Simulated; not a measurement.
# NBrSr2, a composed functional: a self-consistent calculation at fixed positions

Program: an electronic-structure code (development build), plane waves with its own PAW datasets. The cell is a known structure type with other elements put in, at an estimated volume, with no exact symmetry. It was generated, and needn't be a real material.

## Input

Lengths are in Å, energies in eV and positions fractional. Keys for the starting density, mixing and convergence are left out.

```yaml
crystal:
  lattice:
    - [2.03078191, 3.50152949, 0.04526444]
    - [-2.0407273, 3.50727149, 0.06742178]
    - [-0.03637671, -2.21972219, 7.2326187]
  atoms:
    - { symbol: "N", position: [0.480044, 0.496532, 0.491956] }
    - { symbol: Br, position: [0.988073, 0.013797, 0.014191] }
    - { symbol: Sr, position: [0.205064, 0.249588, 0.694277] }
    - { symbol: Sr, position: [0.772619, 0.777276, 0.308433] }
kpoints:
  mp_grid: { grid: [5, 5, 3], shift: [0.5, 0.0, 0.0] }
magnetization:
  spin_polarized: false
scf:
  occupations: { method: fermi_dirac }
  lower_state_search: "off"
hamiltonian:
  pseudopotentials: { kind: paw }
  xc: { exchange: r2scan, correlation: pbe }
basis:
  ecutwfc: 500
```

## Result

- Free energy: -10292.6661 eV per cell, -2573.1665 eV per atom (its zero depends on the PAW datasets)
- Energy extrapolated to zero smearing: -10292.6661 eV per cell
- Valence electrons: 32
- k-points at the start of the run: 38
- Spin: not polarised

Electrons near each atom are the smooth valence density's integral over a sphere (radii in Å: N 1.02, Br 1.40, Sr 1.40). The spheres may overlap, only waves up to 11 Å⁻¹ are summed, and the values aren't ionic charges.

| Atom | Electrons |
|---|---|
| N 1 | 4.64 |
| Br 2 | 6.19 |
| Sr 3 | 8.03 |
| Sr 4 | 8.07 |

Long-wave Fourier components of the smooth valence density, as the integral over the cell of the density times exp(-iG·r), in electrons:

| h k l | d, Å | Re | Im |
|---|---|---|---|
| 0 0 1 | 7.267 | -4.93 | -0.77 |
| 0 0 2 | 3.634 | -0.53 | -0.14 |
| 0 1 0 | 3.493 | 0.54 | -0.48 |
| 1 0 0 | 3.475 | 1.89 | -0.06 |
| 1 1 -1 | 3.441 | 0.21 | -0.13 |
| 1 1 0 | 3.367 | -2.64 | 0.68 |
| 1 0 -1 | 3.340 | -2.97 | 0.05 |
| 0 1 -1 | 3.328 | -2.65 | 0.66 |
| 0 1 1 | 2.994 | 14.8 | -1.03 |
| 1 0 1 | 2.964 | 14.1 | 1.05 |
| 1 1 -2 | 2.905 | 14.4 | 0.66 |
| 1 1 1 | 2.775 | 4.43 | -0.98 |
| 1 0 -2 | 2.728 | 3.07 | 0.85 |
| 0 1 -2 | 2.707 | 3.96 | 0.13 |

This state isn't known to be the ground state.
